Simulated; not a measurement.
# MnLi2Te4, a composed functional: a self-consistent calculation at fixed positions

Program: an electronic-structure code (development build), plane waves with its own PAW datasets. The cell is a known structure type with other elements put in, at an estimated volume. It was generated, and needn't be a real material.

## Input

Lengths are in Å, energies in eV and positions fractional. Keys for the starting density, mixing and convergence are left out.

```yaml
crystal:
  lattice:
    - [2.040713, 3.534615, 0.0]
    - [-2.040713, 3.534615, 0.0]
    - [0.0, -2.35641, 12.842946]
  atoms:
    - { symbol: Mn, position: [0.0, 0.0, 0.0] }
    - { symbol: Li, position: [0.4249, 0.4249, 0.2747] }
    - { symbol: Li, position: [0.5751, 0.5751, 0.7253] }
    - { symbol: Te, position: [0.1333, 0.1333, 0.3999] }
    - { symbol: Te, position: [0.8667, 0.8667, 0.6001] }
    - { symbol: Te, position: [0.2944, 0.2944, 0.8832] }
    - { symbol: Te, position: [0.7056, 0.7056, 0.1168] }
kpoints:
  mp_grid: { grid: [5, 5, 2], shift: [0.0, 0.0, 0.0] }
magnetization:
  spin_polarized: false
scf:
  occupations: { method: fermi_dirac }
  lower_state_search: "off"
hamiltonian:
  pseudopotentials: { kind: paw }
  xc: { exchange: { b88: 0.87, pbe: 0.13 }, correlation: lyp }
basis:
  ecutwfc: 420
```

## Result

- Free energy: -32293.8196 eV per cell, -4613.4028 eV per atom (its zero depends on the PAW datasets)
- Energy extrapolated to zero smearing: -32293.6230 eV per cell
- Valence electrons: 85
- k-points at the start of the run: 18
- Spin: not polarised

Electrons near each atom are the smooth valence density's integral over a sphere (radii in Å: Mn 1.40, Li 1.40, Te 1.40). The spheres may overlap, only waves up to 11 Å⁻¹ are summed, and the values aren't ionic charges.

| Atom | Electrons |
|---|---|
| Mn 1 | 14.22 |
| Li 2 | 2.55 |
| Li 3 | 2.55 |
| Te 4 | 13.98 |
| Te 5 | 13.98 |
| Te 6 | 14.12 |
| Te 7 | 14.12 |

Long-wave Fourier components of the smooth valence density, as its integral over the cell times exp(-iG·r), in electrons:

| h k l | d, Å | Re | Im |
|---|---|---|---|
| 0 0 1 | 12.843 | 11.7 | 0.00 |
| 0 0 2 | 6.421 | 20.4 | 0.00 |
| 0 0 3 | 4.281 | 7.70 | 0.00 |
| 0 1 0 | 3.520 | 16.2 | 0.00 |
| 1 0 0 | 3.520 | 16.2 | 0.00 |
| 1 1 -1 | 3.520 | 16.2 | 0.00 |
| 0 1 -1 | 3.477 | -6.53 | 0.00 |
| 1 0 -1 | 3.477 | -6.53 | 0.00 |
| 1 1 0 | 3.477 | -6.53 | 0.00 |
| 0 1 1 | 3.318 | -1.01 | 0.00 |
| 1 0 1 | 3.318 | -1.01 | 0.00 |
| 1 1 -2 | 3.318 | -1.01 | 0.00 |
| 0 1 -2 | 3.213 | -16.1 | 0.00 |
| 1 0 -2 | 3.213 | -16.1 | 0.00 |

This state isn't known to be the ground state.
